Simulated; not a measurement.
# V2O4Li2, PBE +U: a self-consistent calculation at fixed positions

Program: an electronic-structure code (development build), plane waves with its own PAW datasets. The cell is a slab in vacuum. It was generated, and needn't be a real material.

## Input

Lengths are in Å, energies in eV and positions fractional. Keys for the starting density, mixing and convergence are left out.

```yaml
crystal:
  lattice:
    - [2.785085, 0.0, 0.0]
    - [-1.579012, -2.49612, 0.0]
    - [0.0, 0.0, 26.03076988]
  atoms:
    - { symbol: V, position: [0.536264, 0.442659, 0.32653664], spin: 2.0 }
    - { symbol: V, position: [0.865091, 0.159701, 0.52327726], spin: -2.0 }
    - { symbol: O, position: [0.882529, 0.14325, 0.37039193] }
    - { symbol: O, position: [0.187102, 0.786672, 0.56679515] }
    - { symbol: O, position: [0.558703, 0.479657, 0.47703408] }
    - { symbol: O, position: [0.843795, 0.144214, 0.67346337] }
    - { symbol: Li, position: [0.2028, 0.804483, 0.42422092] }
    - { symbol: Li, position: [0.534788, 0.46911, 0.621493] }
kpoints:
  mp_grid: { grid: [8, 7, 1], shift: [0.5, 0.5, 0.0] }
magnetization:
  spin_polarized: true
scf:
  occupations: { method: fermi_dirac }
hamiltonian:
  pseudopotentials: { kind: paw }
  xc: pbe
  hubbard:
    projectors: all-electron-ortho-atomic
    sites: [{ species: V, l: d, u: 5.4, j: 0.63 }]
efield:
  axis: 3
  dipole_correction: true
  amplitude: 0.289
basis:
  ecutwfc: 420
```

## Result

- Free energy: -8499.1281 eV per cell, -1062.3910 eV per atom (its zero depends on the PAW datasets)
- Energy extrapolated to zero smearing: -8499.0884 eV per cell
- Valence electrons: 56
- k-points at the start of the run: 28
- Spin: collinear
- Total spin moment of the cell: about 2.9 μB

Electrons near each atom are the smooth valence density's integral over a sphere (radii in Å: V 1.40, O 0.95, Li 1.40). The spheres may overlap, only waves up to 11 Å⁻¹ are summed, and the values aren't ionic charges. The spin moments are the program's own, from other spheres that don't overlap.

| Atom | Electrons | Spin moment, μB |
|---|---|---|
| V 1 | 12.56 | 2.01 |
| V 2 | 13.02 | -1.46 |
| O 3 | 5.79 | 0.04 |
| O 4 | 5.81 | -0.01 |
| O 5 | 5.78 | -0.02 |
| O 6 | 5.21 | 1.30 |
| Li 7 | 3.25 | 0.00 |
| Li 8 | 3.20 | 0.00 |

Long-wave Fourier components of the smooth valence density, as its integral over the cell times exp(-iG·r), in electrons:

| h k l | d, Å | Re | Im |
|---|---|---|---|
| 0 0 1 | 26.031 | -41.7 | -6.34 |
| 0 0 2 | 13.015 | 12.5 | 4.57 |
| 0 0 3 | 8.677 | 5.57 | 4.56 |
| 0 0 4 | 6.508 | -1.21 | -12.9 |
| 0 0 5 | 5.206 | -13.4 | 13.7 |
| 0 0 6 | 4.338 | 18.9 | -7.98 |
| 0 0 7 | 3.719 | -9.27 | 1.70 |
| 0 0 8 | 3.254 | -4.38 | 0.42 |
| 0 0 9 | 2.892 | 8.83 | 1.25 |
| 0 0 10 | 2.603 | -2.61 | -3.07 |
| 1 -1 0 | 2.508 | 3.12 | 4.44 |
| 1 -1 1 | 2.496 | -4.71 | -10.5 |
| 1 -1 -1 | 2.496 | 3.62 | 2.72 |
| 0 1 0 | 2.496 | -2.29 | -10.0 |

This state isn't known to be the ground state.
